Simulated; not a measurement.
# Co4C2S2, r2SCAN +U: a self-consistent calculation at fixed positions

Program: an electronic-structure code (development build), plane waves with its own PAW datasets. The cell is a known structure type with other elements put in, at an estimated volume. It was generated, and needn't be a real material.

## Input

Lengths are in Å, energies in eV and positions fractional. Keys for the starting density, mixing and convergence are left out.

```yaml
crystal:
  lattice:
    - [1.59594715, 2.76426019, 0.0]
    - [-1.59594715, 2.76426019, 0.0]
    - [0.0, 0.0, 11.3821701]
  atoms:
    - { symbol: Co, position: [0.33333, 0.33334, 0.099] }
    - { symbol: Co, position: [0.66666, 0.66667, 0.599] }
    - { symbol: Co, position: [0.33333, 0.33334, 0.401] }
    - { symbol: Co, position: [0.66667, 0.66667, 0.901] }
    - { symbol: C, position: [0.0, 0.0, 0.0] }
    - { symbol: C, position: [0.0, 0.0, 0.5] }
    - { symbol: S, position: [0.66667, 0.66666, 0.25] }
    - { symbol: S, position: [0.33334, 0.33333, 0.75] }
kpoints:
  mp_grid: { grid: [6, 6, 2], shift: [0.0, 0.0, 0.0] }
magnetization:
  spin_polarized: true
scf:
  occupations: { method: fermi_dirac, width: 0.0211 }
hamiltonian:
  pseudopotentials: { kind: paw }
  xc: r2scan
  hubbard:
    projectors: all-electron-ortho-atomic
    sites: [{ species: Co, l: d, u_eff: 4.45 }]
basis:
  ecutwfc: 500
```

## Result

- Free energy: -22829.7199 eV per cell, -2853.7150 eV per atom (its zero depends on the PAW datasets)
- Energy extrapolated to zero smearing: -22829.7174 eV per cell
- Valence electrons: 88
- k-points at the start of the run: 40 (the crystal's symmetry wasn't imposed)
- Spin: collinear
- Total spin moment of the cell: about 8.0 μB

Electrons near each atom are the smooth valence density's integral over a sphere (radii in Å: Co 1.39, C 1.06, S 1.32). The spheres may overlap, only waves up to 11 Å⁻¹ are summed, and the values aren't ionic charges. The spin moments are the program's own, from other spheres that don't overlap.

| Atom | Electrons | Spin moment, μB |
|---|---|---|
| Co 1 | 16.46 | 2.37 |
| Co 2 | 16.45 | 2.38 |
| Co 3 | 16.45 | 2.38 |
| Co 4 | 16.46 | 2.37 |
| C 5 | 3.71 | -0.65 |
| C 6 | 3.71 | -0.64 |
| S 7 | 5.45 | -0.13 |
| S 8 | 5.45 | -0.13 |

Long-wave Fourier components of the smooth valence density, as its integral over the cell times exp(-iG·r), in electrons:

| h k l | d, Å | Re | Im |
|---|---|---|---|
| 0 0 2 | 5.691 | 17.1 | 0.00 |
| 0 0 4 | 2.845 | -29.0 | 0.00 |
| 1 0 0 | 2.764 | -21.8 | 0.00 |
| 0 1 0 | 2.764 | -21.8 | 0.00 |
| 1 1 0 | 2.764 | -21.8 | 0.00 |
| 1 0 1 | 2.686 | -20.1 | 0.00 |
| 1 0 -1 | 2.686 | 20.0 | 0.00 |
| 0 1 1 | 2.686 | -20.0 | 0.00 |
| 0 1 -1 | 2.686 | 20.0 | 0.00 |
| 1 1 1 | 2.686 | 20.0 | 0.00 |
| 1 1 -1 | 2.686 | -20.0 | 0.00 |
| 1 0 2 | 2.486 | -1.88 | 0.00 |
| 1 0 -2 | 2.486 | -1.78 | 0.00 |
| 0 1 2 | 2.486 | -1.79 | 0.00 |

This state isn't known to be the ground state.
